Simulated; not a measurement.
# Co6MgP4, PBE: a self-consistent calculation at fixed positions

Program: an electronic-structure code (development build), plane waves with its own PAW datasets. The cell is strained, with displaced atoms. It was generated, and needn't be a real material.

## Input

Lengths are in Å, energies in eV and positions fractional. Keys for the starting density, mixing and convergence are left out.

```yaml
crystal:
  lattice:
    - [3.24563, 5.787334, -0.100321]
    - [-3.430877, 5.894286, -0.062708]
    - [-0.019236, -0.048137, 3.411915]
  atoms:
    - { symbol: Co, position: [0.53252, 0.916863, 0.01101] }
    - { symbol: Co, position: [0.923472, 0.535111, 0.982356] }
    - { symbol: Co, position: [0.538137, 0.535851, 0.983944] }
    - { symbol: Co, position: [0.212792, 0.583573, 0.515927] }
    - { symbol: Co, position: [0.586385, 0.208479, 0.506551] }
    - { symbol: Co, position: [0.201026, 0.193135, 0.491191] }
    - { symbol: Mg, position: [0.004978, 0.999352, 0.01576] }
    - { symbol: P, position: [0.814894, 0.37722, 0.503819] }
    - { symbol: P, position: [0.351608, 0.826707, 0.505347] }
    - { symbol: P, position: [0.812123, 0.827711, 0.498762] }
    - { symbol: P, position: [0.335852, 0.336748, 0.014634] }
kpoints:
  mp_grid: { grid: [3, 3, 5], shift: [0.5, 0.5, 0.0] }
magnetization:
  spin_polarized: false
scf:
  occupations: { method: fermi_dirac }
  lower_state_search: "off"
hamiltonian:
  pseudopotentials: { kind: paw }
  xc: pbe
basis:
  ecutwfc: 420
```

## Result

- Free energy: -35709.8356 eV per cell, -3246.3487 eV per atom (its zero depends on the PAW datasets)
- Energy extrapolated to zero smearing: -35709.7121 eV per cell
- Valence electrons: 132
- k-points at the start of the run: 23
- Spin: not polarised

Electrons near each atom are the smooth valence density's integral over a sphere (radii in Å: Co 1.39, Mg 1.40, P 1.39). The spheres may overlap, only waves up to 11 Å⁻¹ are summed, and the values aren't ionic charges.

| Atom | Electrons |
|---|---|
| Co 1 | 17.12 |
| Co 2 | 17.12 |
| Co 3 | 17.16 |
| Co 4 | 17.31 |
| Co 5 | 17.31 |
| Co 6 | 17.30 |
| Mg 7 | 9.02 |
| P 8 | 5.04 |
| P 9 | 5.08 |
| P 10 | 4.92 |
| P 11 | 5.42 |

Long-wave Fourier components of the smooth valence density, as its integral over the cell times exp(-iG·r), in electrons:

| h k l | d, Å | Re | Im |
|---|---|---|---|
| 0 1 0 | 5.875 | -13.2 | -6.30 |
| 1 1 0 | 5.837 | -11.7 | 3.44 |
| 1 0 0 | 5.715 | -13.9 | -7.44 |
| 0 0 1 | 3.411 | 2.79 | 2.22 |
| 1 2 0 | 3.409 | -5.99 | -3.31 |
| 1 -1 0 | 3.337 | -4.65 | -0.71 |
| 2 1 0 | 3.316 | -6.68 | -2.08 |
| 1 1 -1 | 2.982 | -2.91 | -27.0 |
| 1 0 -1 | 2.960 | -2.90 | 25.6 |
| 0 1 -1 | 2.955 | -3.54 | 31.3 |
| 0 1 1 | 2.945 | -5.69 | 20.9 |
| 0 2 0 | 2.938 | 19.1 | -19.3 |
| 2 2 0 | 2.918 | 13.7 | 23.5 |
| 1 1 1 | 2.909 | -5.29 | -24.6 |

This state isn't known to be the ground state.
